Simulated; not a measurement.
# Ni2Ba2Tl, PBE: a self-consistent calculation at fixed positions

Program: an electronic-structure code (development build), plane waves with its own PAW datasets. The cell is a known structure type with other elements put in, at an estimated volume. It was generated, and needn't be a real material.

## Input

Lengths are in Å, energies in eV and positions fractional. Keys for the starting density, mixing and convergence are left out.

```yaml
crystal:
  lattice:
    - [0.0, 4.218061, 0.0]
    - [4.218061, 0.0, 0.0]
    - [2.10903, 2.10903, -7.102405]
  atoms:
    - { symbol: Ni, position: [0.75, 0.25, 0.5] }
    - { symbol: Ni, position: [0.25, 0.75, 0.5] }
    - { symbol: Ba, position: [0.36, 0.36, 0.28] }
    - { symbol: Ba, position: [0.64, 0.64, 0.72] }
    - { symbol: Tl, position: [0.0, 0.0, 0.0] }
kpoints:
  mp_grid: { grid: [5, 5, 3], shift: [0.5, 0.5, 0.0] }
magnetization:
  spin_polarized: false
scf:
  occupations: { method: fermi_dirac }
  lower_state_search: "off"
hamiltonian:
  pseudopotentials: { kind: paw }
  xc: pbe
basis:
  ecutwfc: 420
```

## Result

- Free energy: -35019.6310 eV per cell, -7003.9262 eV per atom (its zero depends on the PAW datasets)
- Energy extrapolated to zero smearing: -35019.5748 eV per cell
- Valence electrons: 69
- k-points at the start of the run: 24
- Spin: not polarised

Electrons near each atom are the smooth valence density's integral over a sphere (radii in Å: Ni 1.38, Ba 1.40, Tl 1.40). The spheres may overlap, only waves up to 11 Å⁻¹ are summed, and the values aren't ionic charges.

| Atom | Electrons |
|---|---|
| Ni 1 | 17.68 |
| Ni 2 | 17.68 |
| Ba 3 | 7.69 |
| Ba 4 | 7.69 |
| Tl 5 | 11.27 |

Long-wave Fourier components of the smooth valence density, as its integral over the cell times exp(-iG·r), in electrons:

| h k l | d, Å | Re | Im |
|---|---|---|---|
| 0 0 1 | 7.102 | -25.7 | 0.00 |
| 0 1 0 | 4.044 | 2.18 | 0.00 |
| 0 1 1 | 4.044 | 2.18 | 0.00 |
| 1 0 0 | 4.044 | 2.18 | 0.00 |
| 1 0 1 | 4.044 | 2.18 | 0.00 |
| 0 0 2 | 3.551 | 29.2 | 0.00 |
| 0 1 2 | 3.150 | 13.7 | 0.00 |
| 1 0 2 | 3.150 | 13.7 | 0.00 |
| 0 1 -1 | 3.150 | 13.7 | 0.00 |
| 1 0 -1 | 3.150 | 13.7 | 0.00 |
| 1 1 1 | 2.983 | -13.7 | 0.00 |
| 1 -1 0 | 2.983 | -13.7 | 0.00 |
| 1 1 2 | 2.750 | 31.2 | 0.00 |
| 1 1 0 | 2.750 | 31.2 | 0.00 |

This state isn't known to be the ground state.
